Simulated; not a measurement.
# AlNi, PBE: a self-consistent calculation at fixed positions

Program: an electronic-structure code (development build), plane waves with its own PAW datasets. The cell is disordered. It was generated, and needn't be a real material.

## Input

Lengths are in Å, energies in eV and positions fractional. Keys for the starting density, mixing and convergence are left out.

```yaml
crystal:
  lattice:
    - [2.348285, 0.357002, -0.099268]
    - [-0.039869, 3.199281, 0.138661]
    - [0.131562, 0.028997, 3.500584]
  atoms:
    - { symbol: Al, position: [0.263999, 0.091641, 0.655525] }
    - { symbol: Ni, position: [0.099373, 0.622492, 0.166098] }
kpoints:
  mp_grid: { grid: [8, 6, 5], shift: [0.0, 0.0, 0.0] }
magnetization:
  spin_polarized: false
scf:
  occupations: { method: fermi_dirac }
  lower_state_search: "off"
hamiltonian:
  pseudopotentials: { kind: paw }
  xc: pbe
basis:
  ecutwfc: 420
```

## Result

- Free energy: -6376.9482 eV per cell, -3188.4741 eV per atom (its zero depends on the PAW datasets)
- Energy extrapolated to zero smearing: -6376.9312 eV per cell
- Valence electrons: 21
- k-points at the start of the run: 122
- Spin: not polarised

Electrons near each atom are the smooth valence density's integral over a sphere (radii in Å: Al 1.40, Ni 1.38). The spheres may overlap, only waves up to 11 Å⁻¹ are summed, and the values aren't ionic charges.

| Atom | Electrons |
|---|---|
| Al 1 | 2.47 |
| Ni 2 | 17.88 |

Long-wave Fourier components of the smooth valence density, as its integral over the cell times exp(-iG·r), in electrons:

| h k l | d, Å | Re | Im |
|---|---|---|---|
| 0 0 1 | 3.498 | 6.84 | -11.9 |
| 0 1 0 | 3.168 | -9.50 | 9.40 |
| 0 1 1 | 2.412 | 2.88 | 11.7 |
| 1 0 0 | 2.355 | 9.60 | -6.95 |
| 0 1 -1 | 2.290 | -11.1 | -3.13 |
| 1 1 0 | 2.027 | -1.74 | 10.5 |
| 1 0 -1 | 1.963 | 9.51 | 4.08 |
| 1 0 1 | 1.944 | -1.16 | -10.2 |
| 1 -1 0 | 1.778 | -9.39 | -1.22 |
| 1 1 1 | 1.773 | 7.00 | 6.09 |
| 0 0 2 | 1.749 | -4.51 | -7.90 |
| 1 1 -1 | 1.736 | -8.59 | 2.99 |
| 1 -1 -1 | 1.609 | -3.05 | -7.92 |
| 0 2 0 | 1.584 | 0.21 | -8.24 |

This state isn't known to be the ground state.
